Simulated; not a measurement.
# PdO2Ag2, revPBE: a self-consistent calculation at fixed positions

Program: an electronic-structure code (development build), plane waves with its own PAW datasets. The cell matches entry 1509691 of the Crystallography Open Database, at 1.013 times its volume per atom.

## Input

Lengths are in Å, energies in eV and positions fractional. Keys for the starting density, mixing and convergence are left out.

```yaml
crystal:
  lattice:
    - [0.0, 3.020851, 0.0]
    - [4.574641, 0.0, 0.0]
    - [2.28732, 1.510426, -4.969927]
  atoms:
    - { symbol: Pd, position: [0.0, 0.0, 0.0] }
    - { symbol: O, position: [0.3627, 0.8627, 0.2746] }
    - { symbol: O, position: [0.6373, 0.1373, 0.7254] }
    - { symbol: Ag, position: [0.35758, 0.35758, 0.28484] }
    - { symbol: Ag, position: [0.64242, 0.64242, 0.71516] }
kpoints:
  mp_grid: { grid: [6, 4, 4], shift: [0.0, 0.0, 0.0] }
magnetization:
  spin_polarized: false
scf:
  occupations: { method: fermi_dirac, width: 0.0586 }
  lower_state_search: "off"
hamiltonian:
  pseudopotentials: { kind: paw }
  xc: revpbe
basis:
  ecutwfc: 420
```

## Result

- Free energy: -23304.1823 eV per cell, -4660.8365 eV per atom (its zero depends on the PAW datasets)
- Energy extrapolated to zero smearing: -23304.1804 eV per cell
- Valence electrons: 68
- k-points at the start of the run: 34
- Spin: not polarised

Electrons near each atom are the smooth valence density's integral over a sphere (radii in Å: Pd 1.40, O 0.95, Ag 1.40). The spheres may overlap, only waves up to 11 Å⁻¹ are summed, and the values aren't ionic charges.

| Atom | Electrons |
|---|---|
| Pd 1 | 17.60 |
| O 2 | 5.60 |
| O 3 | 5.60 |
| Ag 4 | 17.96 |
| Ag 5 | 17.96 |

Long-wave Fourier components of the smooth valence density, as its integral over the cell times exp(-iG·r), in electrons:

| h k l | d, Å | Re | Im |
|---|---|---|---|
| 0 0 1 | 4.970 | 6.47 | 0.00 |
| 0 1 1 | 4.156 | 1.74 | 0.00 |
| 0 1 0 | 4.156 | 1.74 | 0.00 |
| 1 0 1 | 2.890 | -9.69 | 0.00 |
| 1 0 0 | 2.890 | -9.69 | 0.00 |
| 0 1 2 | 2.683 | 24.3 | 0.00 |
| 0 1 -1 | 2.683 | 24.3 | 0.00 |
| 1 1 1 | 2.521 | 24.1 | 0.00 |
| 1 -1 0 | 2.521 | 24.1 | 0.00 |
| 0 0 2 | 2.485 | -17.0 | 0.00 |
| 0 2 1 | 2.287 | 35.7 | 0.00 |
| 1 -1 1 | 2.248 | 5.61 | 0.00 |
| 1 1 0 | 2.248 | 5.61 | 0.00 |
| 1 1 2 | 2.248 | 5.61 | 0.00 |

This state isn't known to be the ground state.
